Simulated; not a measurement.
# RuH4, PBE: a self-consistent calculation at fixed positions

Program: an electronic-structure code (development build), plane waves with its own PAW datasets. The system is an isolated atom, molecule or cluster in a periodic box.

## Input

Lengths are in Å, energies in eV and positions fractional. Keys for the starting density, mixing and convergence are left out.

```yaml
crystal:
  lattice:
    - [13.193898, 0.0, 0.0]
    - [0.0, 13.193898, 0.0]
    - [0.0, 0.0, 13.193898]
  atoms:
    - { symbol: Ru, position: [0.5, 0.5, 0.5], spin: 2 }
    - { symbol: H, position: [0.572233661, 0.572233661, 0.572233661] }
    - { symbol: H, position: [0.572233661, 0.427766339, 0.427766339] }
    - { symbol: H, position: [0.427766339, 0.572233661, 0.427766339] }
    - { symbol: H, position: [0.427766339, 0.427766339, 0.572233661] }
kpoints:
  mp_grid: { grid: [1, 1, 1], shift: [0.0, 0.0, 0.0] }
magnetization:
  spin_polarized: true
scf:
  occupations: { method: fermi_dirac, width: 0.0162 }
hamiltonian:
  pseudopotentials: { kind: paw }
  xc: pbe
basis:
  ecutwfc: 420
```

## Result

- Free energy: -5937.8088 eV per cell, -1187.5618 eV per atom (its zero depends on the PAW datasets)
- Energy extrapolated to zero smearing: -5937.8088 eV per cell
- Valence electrons: 20
- k-points at the start of the run: 1
- Spin: collinear, with every site's spin moment under 0.01 μB

Electrons near each atom are the smooth valence density's integral over a sphere (radii in Å: Ru 1.40, H 0.66). The spheres may overlap, only waves up to 11 Å⁻¹ are summed, and the values aren't ionic charges.

| Atom | Electrons |
|---|---|
| Ru 1 | 15.23 |
| H 2 | 0.66 |
| H 3 | 0.66 |
| H 4 | 0.66 |
| H 5 | 0.66 |

Long-wave Fourier components of the smooth valence density, as its integral over the cell times exp(-iG·r), in electrons:

| h k l | d, Å | Re | Im |
|---|---|---|---|
| 0 0 1 | 13.194 | -19.0 | 0.00 |
| 0 1 0 | 13.194 | -19.0 | 0.00 |
| 1 0 0 | 13.194 | -19.0 | 0.00 |
| 0 1 1 | 9.329 | 18.1 | 0.00 |
| 0 1 -1 | 9.329 | 18.1 | 0.00 |
| 1 0 1 | 9.329 | 18.1 | 0.00 |
| 1 0 -1 | 9.329 | 18.1 | 0.00 |
| 1 1 0 | 9.329 | 18.1 | 0.00 |
| 1 -1 0 | 9.329 | 18.1 | 0.00 |
| 1 1 1 | 7.617 | -17.3 | -0.33 |
| 1 1 -1 | 7.617 | -17.3 | 0.33 |
| 1 -1 1 | 7.617 | -17.3 | 0.33 |
| 1 -1 -1 | 7.617 | -17.3 | -0.33 |
| 0 0 2 | 6.597 | 16.5 | 0.00 |

This state isn't known to be the ground state.
